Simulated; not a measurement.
# O2La2SN, PBE: a self-consistent calculation at fixed positions

Program: an electronic-structure code (development build), plane waves with its own PAW datasets. The cell is a crystal's, with a point defect. It was generated, and needn't be a real material.

## Input

Lengths are in Å, energies in eV and positions fractional. Keys for the starting density, mixing and convergence are left out.

```yaml
crystal:
  lattice:
    - [4.111599, 0.015406, -0.088726]
    - [-2.042457, 3.594352, 0.045946]
    - [-0.152056, 0.003133, 6.986334]
  atoms:
    - { symbol: O, position: [0.663631, 0.336182, 0.625816] }
    - { symbol: O, position: [0.337681, 0.665372, 0.367399] }
    - { symbol: La, position: [0.662449, 0.330326, 0.28698] }
    - { symbol: La, position: [0.328056, 0.664476, 0.721919] }
    - { symbol: S, position: [0.994425, 0.99101, 0.996476] }
    - { symbol: "N", position: [0.883354, 0.956814, 0.482951] }
kpoints:
  mp_grid: { grid: [5, 5, 3], shift: [0.0, 0.0, 0.0] }
magnetization:
  spin_polarized: false
scf:
  occupations: { method: fermi_dirac }
  lower_state_search: "off"
hamiltonian:
  pseudopotentials: { kind: paw }
  xc: pbe
basis:
  ecutwfc: 420
```

## Result

- Free energy: -14926.2613 eV per cell, -2487.7102 eV per atom (its zero depends on the PAW datasets)
- Energy extrapolated to zero smearing: -14926.1807 eV per cell
- Valence electrons: 45
- k-points at the start of the run: 38
- Spin: not polarised

Electrons near each atom are the smooth valence density's integral over a sphere (radii in Å: O 0.95, La 1.40, S 1.32, N 1.02). The spheres may overlap, only waves up to 11 Å⁻¹ are summed, and the values aren't ionic charges.

| Atom | Electrons |
|---|---|
| O 1 | 5.61 |
| O 2 | 5.57 |
| La 3 | 8.26 |
| La 4 | 8.19 |
| S 5 | 5.33 |
| N 6 | 4.42 |

Long-wave Fourier components of the smooth valence density, as its integral over the cell times exp(-iG·r), in electrons:

| h k l | d, Å | Re | Im |
|---|---|---|---|
| 0 0 1 | 6.981 | -10.9 | -0.44 |
| 0 1 0 | 3.602 | -3.14 | 1.09 |
| 1 0 0 | 3.580 | -4.01 | 2.62 |
| 1 -1 0 | 3.558 | -3.04 | 1.46 |
| 0 0 2 | 3.491 | -2.85 | 1.39 |
| 1 0 -1 | 3.235 | 2.57 | -2.69 |
| 1 -1 -1 | 3.220 | 5.32 | -0.87 |
| 0 1 1 | 3.203 | 2.13 | -0.82 |
| 0 1 -1 | 3.200 | 5.54 | 0.04 |
| 1 0 1 | 3.139 | 6.35 | -2.51 |
| 1 -1 1 | 3.122 | 2.48 | -1.54 |
| 1 0 -2 | 2.547 | 2.48 | 1.97 |
| 1 -1 -2 | 2.540 | 12.3 | 0.27 |
| 0 1 2 | 2.508 | 2.33 | 1.07 |

This state isn't known to be the ground state.
